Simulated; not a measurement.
# Zn4Tl2, a composed functional: a self-consistent calculation at fixed positions

Program: an electronic-structure code (development build), plane waves with its own PAW datasets. The cell is a known structure type with other elements put in, then strained and with its atoms displaced. It was generated, and needn't be a real material.

## Input

Lengths are in Å, energies in eV and positions fractional. Keys for the starting density, mixing and convergence are left out.

```yaml
crystal:
  lattice:
    - [4.787024, -0.026018, 0.031553]
    - [-2.416044, 4.196645, -0.03512]
    - [0.038653, -0.027361, 5.846324]
  atoms:
    - { symbol: Zn, position: [0.317161, 0.687296, 0.755889] }
    - { symbol: Zn, position: [0.666213, 0.343384, 0.249694] }
    - { symbol: Tl, position: [0.340282, 0.664909, 0.239367] }
    - { symbol: Tl, position: [0.659724, 0.323648, 0.75241] }
    - { symbol: Zn, position: [0.988376, 0.991824, 0.99583] }
    - { symbol: Zn, position: [0.981975, 0.976861, 0.503699] }
kpoints:
  mp_grid: { grid: [4, 4, 3], shift: [0.5, 0.5, 0.5] }
magnetization:
  spin_polarized: false
scf:
  occupations: { method: fermi_dirac, width: 0.0544 }
  lower_state_search: "off"
hamiltonian:
  pseudopotentials: { kind: paw }
  xc: { exchange: r2scan, correlation: pbe }
basis:
  ecutwfc: 500
```

## Result

- Free energy: -36211.7183 eV per cell, -6035.2864 eV per atom (its zero depends on the PAW datasets)
- Energy extrapolated to zero smearing: -36211.7049 eV per cell
- Valence electrons: 74
- k-points at the start of the run: 24
- Spin: not polarised

Electrons near each atom are the smooth valence density's integral over a sphere (radii in Å: Zn 1.40, Tl 1.40). The spheres may overlap, only waves up to 11 Å⁻¹ are summed, and the values aren't ionic charges.

| Atom | Electrons |
|---|---|
| Zn 1 | 11.17 |
| Zn 2 | 11.15 |
| Tl 3 | 11.37 |
| Tl 4 | 11.40 |
| Zn 5 | 11.03 |
| Zn 6 | 11.01 |

Long-wave Fourier components of the smooth valence density, as its integral over the cell times exp(-iG·r), in electrons:

| h k l | d, Å | Re | Im |
|---|---|---|---|
| 0 0 1 | 5.846 | 1.29 | 0.55 |
| 0 1 0 | 4.183 | 1.53 | 2.50 |
| 1 -1 0 | 4.174 | -0.32 | -1.44 |
| 1 0 0 | 4.136 | 0.75 | 1.35 |
| 1 -1 1 | 3.423 | -1.45 | -1.17 |
| 0 1 -1 | 3.417 | 1.68 | -2.68 |
| 0 1 1 | 3.387 | -2.48 | 2.26 |
| 1 0 1 | 3.387 | 2.28 | 0.28 |
| 1 -1 -1 | 3.372 | 0.46 | 3.30 |
| 1 0 -1 | 3.365 | -3.22 | -2.26 |
| 0 0 2 | 2.923 | -13.4 | -0.06 |
| 1 -2 0 | 2.421 | 39.4 | 1.28 |
| 1 -1 2 | 2.413 | 28.3 | 0.95 |
| 0 1 -2 | 2.406 | 26.2 | 0.88 |

This state isn't known to be the ground state.
